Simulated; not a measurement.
# Bi8, PBE: a self-consistent calculation at fixed positions

Program: an electronic-structure code (development build), plane waves with its own PAW datasets. The cell is strained, with displaced atoms. It was generated, and needn't be a real material.

## Input

Lengths are in Å, energies in eV and positions fractional. Keys for the starting density, mixing and convergence are left out.

```yaml
crystal:
  lattice:
    - [4.457572, 2.606977, -3.871015]
    - [-4.470379, 7.815559, -0.01832]
    - [2.241917, 1.297293, 3.882018]
  atoms:
    - { symbol: Bi, position: [0.267599, 0.755365, 0.931881] }
    - { symbol: Bi, position: [0.276305, 0.242843, 0.024197] }
    - { symbol: Bi, position: [0.763292, 0.001395, 0.441751] }
    - { symbol: Bi, position: [0.765397, 0.502874, 0.454709] }
    - { symbol: Bi, position: [0.199901, 0.506457, 0.530544] }
    - { symbol: Bi, position: [0.217001, 0.015434, 0.531311] }
    - { symbol: Bi, position: [0.729604, 0.735328, 0.01377] }
    - { symbol: Bi, position: [0.726797, 0.241426, 0.004047] }
kpoints:
  mp_grid: { grid: [3, 2, 4], shift: [0.5, 0.5, 0.0] }
magnetization:
  spin_polarized: false
scf:
  occupations: { method: fermi_dirac }
  lower_state_search: "off"
hamiltonian:
  pseudopotentials: { kind: paw }
  xc: pbe
basis:
  ecutwfc: 420
```

## Result

- Free energy: -99171.3704 eV per cell, -12396.4213 eV per atom (its zero depends on the PAW datasets)
- Energy extrapolated to zero smearing: -99171.3232 eV per cell
- Valence electrons: 120
- k-points at the start of the run: 12
- Spin: not polarised

Electrons near each atom are the smooth valence density's integral over a sphere (radii in Å: Bi 1.40). The spheres may overlap, only waves up to 11 Å⁻¹ are summed, and the values aren't ionic charges.

| Atom | Electrons |
|---|---|
| Bi 1 | 12.86 |
| Bi 2 | 12.84 |
| Bi 3 | 12.85 |
| Bi 4 | 12.89 |
| Bi 5 | 12.87 |
| Bi 6 | 12.87 |
| Bi 7 | 12.85 |
| Bi 8 | 12.85 |

Long-wave Fourier components of the smooth valence density, as its integral over the cell times exp(-iG·r), in electrons:

| h k l | d, Å | Re | Im |
|---|---|---|---|
| 0 1 0 | 9.003 | 0.50 | -0.67 |
| 1 0 0 | 6.444 | 1.88 | 0.79 |
| 1 1 0 | 5.263 | -2.14 | -0.85 |
| 1 -1 0 | 5.218 | -0.80 | -2.38 |
| 0 0 1 | 4.660 | 0.41 | -1.12 |
| 0 2 0 | 4.502 | 0.08 | -7.01 |
| 0 1 1 | 4.141 | -4.38 | -1.01 |
| 0 1 -1 | 4.136 | 5.80 | 0.22 |
| 1 0 -1 | 3.878 | -25.7 | 0.69 |
| 1 2 0 | 3.706 | 12.4 | 0.71 |
| 1 0 1 | 3.681 | 1.62 | 1.35 |
| 1 -2 0 | 3.675 | 11.2 | 1.15 |
| 1 1 -1 | 3.567 | -0.43 | -5.23 |
| 1 -1 -1 | 3.557 | 0.85 | 4.47 |

This state isn't known to be the ground state.
